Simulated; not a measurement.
# CCl2H2, a composed functional: a self-consistent calculation at fixed positions

Program: an electronic-structure code (development build), plane waves with its own PAW datasets. The system is an isolated atom, molecule or cluster in a periodic box.

## Input

Lengths are in Å, energies in eV and positions fractional. Keys for the starting density, mixing and convergence are left out.

```yaml
crystal:
  lattice:
    - [11.431999, 0.0, 0.0]
    - [0.0, 11.572804, 0.0]
    - [0.0, 0.0, 11.61847]
  atoms:
    - { symbol: C, position: [0.505631862, 0.50995127, 0.532853636] }
    - { symbol: Cl, position: [0.412357722, 0.407340635, 0.487031642] }
    - { symbol: Cl, position: [0.559449231, 0.592659365, 0.405739588] }
    - { symbol: H, position: [0.470173085, 0.582260724, 0.594260412] }
    - { symbol: H, position: [0.587642278, 0.485124937, 0.56463952] }
kpoints:
  mp_grid: { grid: [1, 1, 1], shift: [0, 0, 0] }
magnetization:
  spin_polarized: false
scf:
  occupations: { method: gaussian, width: 0.0541 }
hamiltonian:
  pseudopotentials: { kind: paw }
  xc:
    exchange: hjs_pbesol
    correlation: pbesol
    exx: { coeff: 0.179, omega: 0.241 }
basis:
  ecutwfc: 420
```

## Result

- Free energy: -2410.1784 eV per cell, -482.0357 eV per atom (its zero depends on the PAW datasets)
- Valence electrons: 20
- k-points at the start of the run: 1
- Spin: not polarised

Electrons near each atom are the smooth valence density's integral over a sphere (radii in Å: C 1.06, Cl 1.28, H 0.66). The spheres may overlap, only waves up to 11 Å⁻¹ are summed, and the values aren't ionic charges.

| Atom | Electrons |
|---|---|
| C 1 | 4.37 |
| Cl 2 | 6.44 |
| Cl 3 | 6.27 |
| H 4 | 0.77 |
| H 5 | 0.93 |

Long-wave Fourier components of the smooth valence density, as its integral over the cell times exp(-iG·r), in electrons:

| h k l | d, Å | Re | Im |
|---|---|---|---|
| 0 0 1 | 11.618 | -17.6 | -2.73 |
| 0 1 0 | 11.573 | -16.8 | 0.64 |
| 1 0 0 | 11.432 | -17.5 | -0.60 |
| 0 1 1 | 8.199 | 16.3 | 1.98 |
| 0 1 -1 | 8.199 | 13.3 | -1.95 |
| 1 0 1 | 8.149 | 16.3 | 3.25 |
| 1 0 -1 | 8.149 | 14.4 | -1.35 |
| 1 1 0 | 8.133 | 11.7 | -0.48 |
| 1 -1 0 | 8.133 | 17.7 | 1.28 |
| 1 1 1 | 6.663 | -12.3 | -1.21 |
| 1 1 -1 | 6.663 | -8.27 | 0.37 |
| 1 -1 1 | 6.663 | -15.1 | -3.43 |
| 1 -1 -1 | 6.663 | -16.2 | 1.52 |
| 0 0 2 | 5.809 | 11.9 | 3.68 |

This state isn't known to be the ground state.
